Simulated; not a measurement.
# Ba2Os2H2Ge2, a composed functional +U: a self-consistent calculation at fixed positions

Program: an electronic-structure code (development build), plane waves with its own PAW datasets. The cell is a known structure type with other elements put in, at an estimated volume. It was generated, and needn't be a real material.

## Input

Lengths are in Å, energies in eV and positions fractional. Keys for the starting density, mixing and convergence are left out.

```yaml
crystal:
  lattice:
    - [4.29677501, 0.0, 4.99326915]
    - [-2.148388, 3.72111672, 0.0]
    - [4.29677501, 0.0, -4.99326915]
  atoms:
    - { symbol: Ba, position: [0.0, 0.0, 0.0] }
    - { symbol: Ba, position: [0.5, 0.0, 0.5] }
    - { symbol: Os, position: [0.1088, 0.3333, 0.5579], spin: 2.0 }
    - { symbol: Os, position: [0.6088, 0.3333, 0.0579], spin: 2.0 }
    - { symbol: H, position: [0.2702, 0.3333, 0.3965] }
    - { symbol: H, position: [0.7702, 0.3333, 0.8965] }
    - { symbol: Ge, position: [0.38785, 0.6667, 0.94545] }
    - { symbol: Ge, position: [0.88785, 0.6667, 0.44545] }
kpoints:
  mp_grid: { grid: [3, 5, 3], shift: [0.0, 0.5, 0.0] }
magnetization:
  spin_polarized: true
scf:
  occupations: { method: fermi_dirac, width: 0.1158 }
  lower_state_search: "off"
hamiltonian:
  pseudopotentials: { kind: paw }
  xc:
    exchange: { pbe: { weight: 1.0, kappa: 1.121, mu: 0.1883 } }
    correlation: { lyp: 1.0 }
  hubbard: { projectors: atomic, sites: [{ species: Os, l: d, u_eff: 3.43 }] }
basis:
  ecutwfc: 420
```

## Result

- Free energy: -43086.1368 eV per cell, -5385.7671 eV per atom (its zero depends on the PAW datasets)
- Energy extrapolated to zero smearing: -43086.0377 eV per cell
- Valence electrons: 82
- k-points at the start of the run: 23
- Spin: collinear, with every site's spin moment under 0.01 μB

Electrons near each atom are the smooth valence density's integral over a sphere (radii in Å: Ba 1.40, Os 1.40, H 0.66, Ge 1.40). The spheres may overlap, only waves up to 11 Å⁻¹ are summed, and the values aren't ionic charges.

| Atom | Electrons |
|---|---|
| Ba 1 | 7.44 |
| Ba 2 | 7.44 |
| Os 3 | 15.07 |
| Os 4 | 15.07 |
| H 5 | 0.77 |
| H 6 | 0.77 |
| Ge 7 | 13.10 |
| Ge 8 | 13.10 |

Long-wave Fourier components of the smooth valence density, as its integral over the cell times exp(-iG·r), in electrons:

| h k l | d, Å | Re | Im |
|---|---|---|---|
| 1 0 -1 | 4.993 | -33.0 | 1.00 |
| 0 1 0 | 3.721 | -13.0 | -1.90 |
| 1 -1 1 | 3.721 | -13.0 | -1.91 |
| 1 0 1 | 3.721 | -13.0 | 1.90 |
| 1 1 -1 | 2.984 | 35.8 | -1.54 |
| 1 -1 -1 | 2.984 | 12.1 | 1.57 |
| 0 1 -2 | 2.984 | 12.1 | 1.56 |
| 2 -1 0 | 2.984 | 35.9 | -1.53 |
| 0 0 2 | 2.984 | 35.8 | 1.55 |
| 2 0 0 | 2.984 | 12.1 | 1.57 |
| 2 0 -2 | 2.497 | 28.9 | 3.90 |
| 1 -2 1 | 2.148 | 30.6 | 0.00 |
| 1 1 1 | 2.148 | 30.6 | 0.00 |
| 2 -1 2 | 2.148 | 30.6 | 0.00 |

This state isn't known to be the ground state.
